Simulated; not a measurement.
# Ga4Tb2, PBE: a self-consistent calculation at fixed positions

Program: an electronic-structure code (development build), plane waves with its own PAW datasets. The cell matches entry 1527395 of the Crystallography Open Database, at 1.043 times its volume per atom.

## Input

Lengths are in Å, energies in eV and positions fractional. Keys for the starting density, mixing and convergence are left out.

```yaml
crystal:
  lattice:
    - [2.11978075, 3.67157183, 0.0]
    - [-2.11978075, 3.67157183, 4.07221039]
    - [4.23956151, 0.0, 4.07221039]
  atoms:
    - { symbol: Ga, position: [0.25, 0.4167, 0.0833], spin: 0.0 }
    - { symbol: Ga, position: [0.75, 0.9167, 0.5833], spin: 0.0 }
    - { symbol: Ga, position: [0.24995, 0.08335, 0.41665], spin: 0.0 }
    - { symbol: Ga, position: [0.74995, 0.58335, 0.91665], spin: 0.0 }
    - { symbol: Tb, position: [0.0, 0.0, 0.0], spin: 6.0 }
    - { symbol: Tb, position: [0.5, 0.5, 0.5], spin: 6.0 }
kpoints:
  mp_grid: { grid: [5, 4, 4], shift: [0.0, 0.5, 0.5] }
magnetization:
  spin_polarized: true
scf:
  occupations: { method: fermi_dirac, width: 0.0119 }
hamiltonian:
  pseudopotentials: { kind: paw }
  xc: pbe
basis:
  ecutwfc: 420
```

## Result

- Free energy: -35023.2183 eV per cell, -5837.2030 eV per atom (its zero depends on the PAW datasets)
- Energy extrapolated to zero smearing: -35023.2168 eV per cell
- Valence electrons: 90
- k-points at the start of the run: 40 (the crystal's symmetry wasn't imposed)
- Spin: collinear
- Total spin moment of the cell: about 12.1 μB

Electrons near each atom are the smooth valence density's integral over a sphere (radii in Å: Ga 1.40, Tb 1.40). The spheres may overlap, only waves up to 11 Å⁻¹ are summed, and the values aren't ionic charges. The spin moments are the program's own, from other spheres that don't overlap.

| Atom | Electrons | Spin moment, μB |
|---|---|---|
| Ga 1 | 12.27 | -0.01 |
| Ga 2 | 12.28 | -0.01 |
| Ga 3 | 12.28 | -0.01 |
| Ga 4 | 12.27 | -0.01 |
| Tb 5 | 16.78 | 5.92 |
| Tb 6 | 16.78 | 5.92 |

Long-wave Fourier components of the smooth valence density, as its integral over the cell times exp(-iG·r), in electrons:

| h k l | d, Å | Re | Im |
|---|---|---|---|
| 0 1 1 | 4.072 | -13.8 | 0.00 |
| 1 1 0 | 3.672 | 6.21 | 0.00 |
| 0 1 -1 | 3.672 | 6.19 | 0.01 |
| 1 0 1 | 3.672 | 6.20 | -0.01 |
| 1 2 1 | 2.727 | 38.4 | 0.00 |
| 1 0 -1 | 2.727 | 38.4 | 0.00 |
| 0 0 2 | 2.727 | 38.4 | 0.01 |
| 1 1 2 | 2.727 | 38.4 | 0.01 |
| 0 2 0 | 2.727 | 38.4 | -0.01 |
| 1 -1 0 | 2.727 | 38.4 | 0.01 |
| 1 2 -1 | 2.120 | 45.3 | -0.01 |
| 2 1 1 | 2.120 | 45.3 | 0.01 |
| 1 -1 2 | 2.120 | 45.3 | 0.02 |
| 0 2 2 | 2.036 | 43.6 | 0.00 |

This state isn't known to be the ground state. An open f shell has many self-consistent states, and a run often ends in a higher one.
